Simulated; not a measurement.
# Cl10Li2Gd4, a composed functional +U: a self-consistent calculation at fixed positions

Program: an electronic-structure code (development build), plane waves with its own PAW datasets. The cell is a known structure type with other elements put in, then strained and with its atoms displaced. It was generated, and needn't be a real material.

## Input

Lengths are in Å, energies in eV and positions fractional. Keys for the starting density, mixing and convergence are left out.

```yaml
crystal:
  lattice:
    - [0.006925, 6.761293, 0.005934]
    - [7.751728, -3.372511, -0.036894]
    - [0.731849, -0.005755, -7.346654]
  atoms:
    - { symbol: Cl, position: [0.296111, 0.448814, 0.697386] }
    - { symbol: Cl, position: [0.868865, 0.545629, 0.848289] }
    - { symbol: Cl, position: [0.716841, 0.551049, 0.326702] }
    - { symbol: Cl, position: [0.170217, 0.436685, 0.188528] }
    - { symbol: Cl, position: [0.553451, 0.804196, 0.928935] }
    - { symbol: Cl, position: [0.690313, 0.190769, 0.596345] }
    - { symbol: Cl, position: [0.46067, 0.162957, 0.060071] }
    - { symbol: Cl, position: [0.283815, 0.793301, 0.444014] }
    - { symbol: Cl, position: [0.070397, 0.001058, 0.742799] }
    - { symbol: Cl, position: [0.925184, 0.005032, 0.274648] }
    - { symbol: Li, position: [0.485078, 0.467263, 0.024117] }
    - { symbol: Li, position: [0.999585, 0.501257, 0.47402] }
    - { symbol: Gd, position: [0.668008, 0.78822, 0.583099] }
    - { symbol: Gd, position: [0.864414, 0.18998, 0.925077] }
    - { symbol: Gd, position: [0.316148, 0.181531, 0.439982] }
    - { symbol: Gd, position: [0.091055, 0.776636, 0.084364] }
kpoints:
  mp_grid: { grid: [3, 3, 3], shift: [0.5, 0.0, 0.5] }
magnetization:
  spin_polarized: false
scf:
  occupations: { method: fermi_dirac }
hamiltonian:
  pseudopotentials: { kind: paw }
  xc:
    exchange: { pbe: { weight: 1.0, kappa: 0.986, mu: 0.1018 } }
    correlation: lda
  hubbard:
    projectors: all-electron-ortho-atomic
    sites: [{ species: Gd, l: f, u_eff: 5.97 }]
basis:
  ecutwfc: 420
```

## Result

- Free energy: -48176.9791 eV per cell, -3011.0612 eV per atom (its zero depends on the PAW datasets)
- Energy extrapolated to zero smearing: -48176.9791 eV per cell
- Valence electrons: 148
- k-points at the start of the run: 14
- Spin: not polarised

Electrons near each atom are the smooth valence density's integral over a sphere (radii in Å: Cl 1.28, Li 1.40, Gd 1.40). The spheres may overlap, only waves up to 11 Å⁻¹ are summed, and the values aren't ionic charges.

| Atom | Electrons |
|---|---|
| Cl 1 | 6.24 |
| Cl 2 | 6.27 |
| Cl 3 | 6.27 |
| Cl 4 | 6.26 |
| Cl 5 | 6.27 |
| Cl 6 | 6.30 |
| Cl 7 | 6.27 |
| Cl 8 | 6.28 |
| Cl 9 | 6.30 |
| Cl 10 | 6.29 |
| Li 11 | 2.63 |
| Li 12 | 2.65 |
| Gd 13 | 15.90 |
| Gd 14 | 15.89 |
| Gd 15 | 15.89 |
| Gd 16 | 15.86 |

Eigenvalues of the Hubbard occupation matrices (for one spin):

- Gd 13 4f: 0.00 0.00 0.00 0.99 0.99 0.99 0.99
- Gd 14 4f: 0.00 0.00 0.00 0.99 0.99 0.99 0.99
- Gd 15 4f: 0.00 0.00 0.00 0.99 0.99 0.99 0.99
- Gd 16 4f: 0.00 0.00 0.00 0.99 0.99 0.99 0.99

Long-wave Fourier components of the smooth valence density, as its integral over the cell times exp(-iG·r), in electrons:

| h k l | d, Å | Re | Im |
|---|---|---|---|
| 0 1 0 | 7.714 | 12.1 | 1.24 |
| 0 0 1 | 7.343 | -0.42 | 2.06 |
| 1 0 0 | 6.198 | 9.00 | 1.96 |
| 1 -1 0 | 6.188 | 8.33 | -1.09 |
| 0 1 1 | 5.617 | -0.46 | 1.23 |
| 0 1 -1 | 5.063 | -4.41 | -2.61 |
| 1 -1 -1 | 4.836 | -0.59 | 1.02 |
| 1 0 1 | 4.832 | 2.85 | 0.74 |
| 1 0 -1 | 4.646 | 39.9 | 8.60 |
| 1 -1 1 | 4.634 | -39.7 | 1.46 |
| 1 1 0 | 4.098 | -3.19 | 3.44 |
| 1 -2 0 | 4.089 | 2.95 | -1.87 |
| 0 2 0 | 3.857 | -26.0 | -9.02 |
| 1 1 1 | 3.709 | 35.5 | 7.87 |

This state isn't known to be the ground state.
